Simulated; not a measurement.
# Pr4Sn2Zn10, PBE: a self-consistent calculation at fixed positions

Program: an electronic-structure code (development build), plane waves with its own PAW datasets. The cell is a slab in vacuum. It was generated, and needn't be a real material.

## Input

Lengths are in Å, energies in eV and positions fractional. Keys for the starting density, mixing and convergence are left out.

```yaml
crystal:
  lattice:
    - [9.048246, 0.0, 0.0]
    - [-0.297786, 4.618476, 0.0]
    - [0.0, 0.0, 17.129716]
  atoms:
    - { symbol: Pr, position: [0.68972, 0.357844, 0.450341] }
    - { symbol: Pr, position: [0.25016, 0.330269, 0.047437] }
    - { symbol: Pr, position: [0.999398, 0.309735, 0.237116] }
    - { symbol: Pr, position: [0.468742, 0.347031, 0.245745] }
    - { symbol: Sn, position: [0.737976, 0.820264, 0.2954] }
    - { symbol: Sn, position: [0.210554, 0.774406, 0.193267] }
    - { symbol: Zn, position: [0.892096, 0.280836, 0.063635] }
    - { symbol: Zn, position: [0.388859, 0.317088, 0.443207] }
    - { symbol: Zn, position: [0.080907, 0.34393, 0.427263] }
    - { symbol: Zn, position: [0.612434, 0.220353, 0.066335] }
    - { symbol: Zn, position: [0.945933, 0.877407, 0.404695] }
    - { symbol: Zn, position: [0.485467, 0.806635, 0.080968] }
    - { symbol: Zn, position: [0.013462, 0.78262, 0.083662] }
    - { symbol: Zn, position: [0.513305, 0.826875, 0.412649] }
    - { symbol: Zn, position: [0.741508, 0.769365, 0.161553] }
    - { symbol: Zn, position: [0.208398, 0.829846, 0.347906] }
kpoints:
  mp_grid: { grid: [2, 4, 1], shift: [0.5, 0.5, 0.0] }
magnetization:
  spin_polarized: false
scf:
  occupations: { method: fermi_dirac }
  lower_state_search: "off"
hamiltonian:
  pseudopotentials: { kind: paw }
  xc: pbe
basis:
  ecutwfc: 420
```

## Result

- Free energy: -72972.7973 eV per cell, -4560.7998 eV per atom (its zero depends on the PAW datasets)
- Energy extrapolated to zero smearing: -72971.6790 eV per cell
- Valence electrons: 200
- k-points at the start of the run: 4
- Spin: not polarised

Electrons near each atom are the smooth valence density's integral over a sphere (radii in Å: Pr 1.40, Sn 1.40, Zn 1.40). The spheres may overlap, only waves up to 11 Å⁻¹ are summed, and the values aren't ionic charges.

| Atom | Electrons |
|---|---|
| Pr 1 | 10.43 |
| Pr 2 | 10.37 |
| Pr 3 | 10.40 |
| Pr 4 | 10.32 |
| Sn 5 | 12.45 |
| Sn 6 | 12.46 |
| Zn 7 | 11.18 |
| Zn 8 | 11.16 |
| Zn 9 | 11.05 |
| Zn 10 | 11.26 |
| Zn 11 | 11.23 |
| Zn 12 | 11.30 |
| Zn 13 | 11.29 |
| Zn 14 | 11.28 |
| Zn 15 | 11.32 |
| Zn 16 | 11.11 |

Long-wave Fourier components of the smooth valence density, as its integral over the cell times exp(-iG·r), in electrons:

| h k l | d, Å | Re | Im |
|---|---|---|---|
| 0 0 1 | 17.130 | 2.46 | -122 |
| 1 0 0 | 9.030 | 1.34 | 2.12 |
| 0 0 2 | 8.565 | 18.6 | -2.12 |
| 1 0 1 | 7.988 | 5.60 | -1.26 |
| 1 0 -1 | 7.988 | 2.75 | 7.47 |
| 1 0 2 | 6.214 | -0.46 | -0.48 |
| 1 0 -2 | 6.214 | -13.7 | 1.25 |
| 0 0 3 | 5.710 | -1.08 | -69.6 |
| 1 0 3 | 4.826 | 5.59 | -1.17 |
| 1 0 -3 | 4.826 | 2.22 | -4.55 |
| 0 1 0 | 4.619 | 2.47 | 8.21 |
| 2 0 0 | 4.515 | 11.7 | -9.34 |
| 0 1 1 | 4.459 | 20.6 | -4.40 |
| 0 1 -1 | 4.459 | -17.6 | 6.16 |

This state isn't known to be the ground state.
